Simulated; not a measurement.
# TlBr, PBE with spin-orbit coupling: a self-consistent calculation at fixed positions

Program: an electronic-structure code (development build), plane waves with its own PAW datasets. The cell is strained, with displaced atoms. It was generated, and needn't be a real material.

## Input

Lengths are in Å, energies in eV and positions fractional. Keys for the starting density, mixing and convergence are left out.

```yaml
crystal:
  lattice:
    - [4.119432, 0.047694, 0.067156]
    - [0.047694, 4.173962, -0.07576]
    - [0.067156, -0.07576, 3.966257]
  atoms:
    - { symbol: Tl, position: [0.991061, 0.99655, 0.998585] }
    - { symbol: Br, position: [0.497154, 0.525456, 0.467383] }
kpoints:
  mp_grid: { grid: [5, 4, 5], shift: [0.0, 0.0, 0.5] }
magnetization:
  noncollinear: true
  spin_orbit: true
scf:
  occupations: { method: fermi_dirac, width: 0.0289 }
hamiltonian:
  pseudopotentials: { kind: paw_fr }
  xc: pbe
basis:
  ecutwfc: 420
```

## Result

- Free energy: -14265.0165 eV per cell, -7132.5082 eV per atom (its zero depends on the PAW datasets)
- Energy extrapolated to zero smearing: -14265.0165 eV per cell
- Valence electrons: 20
- k-points at the start of the run: 51
- Spin: spinor wavefunctions, with every site's spin moment under 0.01 μB

Electrons near each atom are the smooth valence density's integral over a sphere (radii in Å: Tl 1.40, Br 1.40). The spheres may overlap, only waves up to 11 Å⁻¹ are summed, and the values aren't ionic charges.

| Atom | Electrons |
|---|---|
| Tl 1 | 11.10 |
| Br 2 | 6.01 |

Long-wave Fourier components of the smooth valence density, as its integral over the cell times exp(-iG·r), in electrons:

| h k l | d, Å | Re | Im |
|---|---|---|---|
| 0 1 0 | 4.171 | 4.57 | 0.91 |
| 1 0 0 | 4.117 | 4.48 | 0.42 |
| 0 0 1 | 3.963 | 4.54 | -0.79 |
| 1 1 0 | 2.966 | 9.58 | 0.12 |
| 0 1 -1 | 2.929 | 9.29 | -0.90 |
| 1 0 1 | 2.905 | 9.28 | 1.03 |
| 1 -1 0 | 2.896 | 9.27 | 0.71 |
| 0 1 1 | 2.820 | 8.97 | 0.31 |
| 1 0 -1 | 2.808 | 8.87 | -0.17 |
| 1 -1 1 | 2.396 | 3.77 | -0.36 |
| 1 1 -1 | 2.377 | 3.72 | 0.88 |
| 1 1 1 | 2.372 | 3.61 | 0.35 |
| 1 -1 -1 | 2.284 | 3.53 | 0.16 |
| 0 2 0 | 2.085 | 5.02 | -0.11 |

This state isn't known to be the ground state.
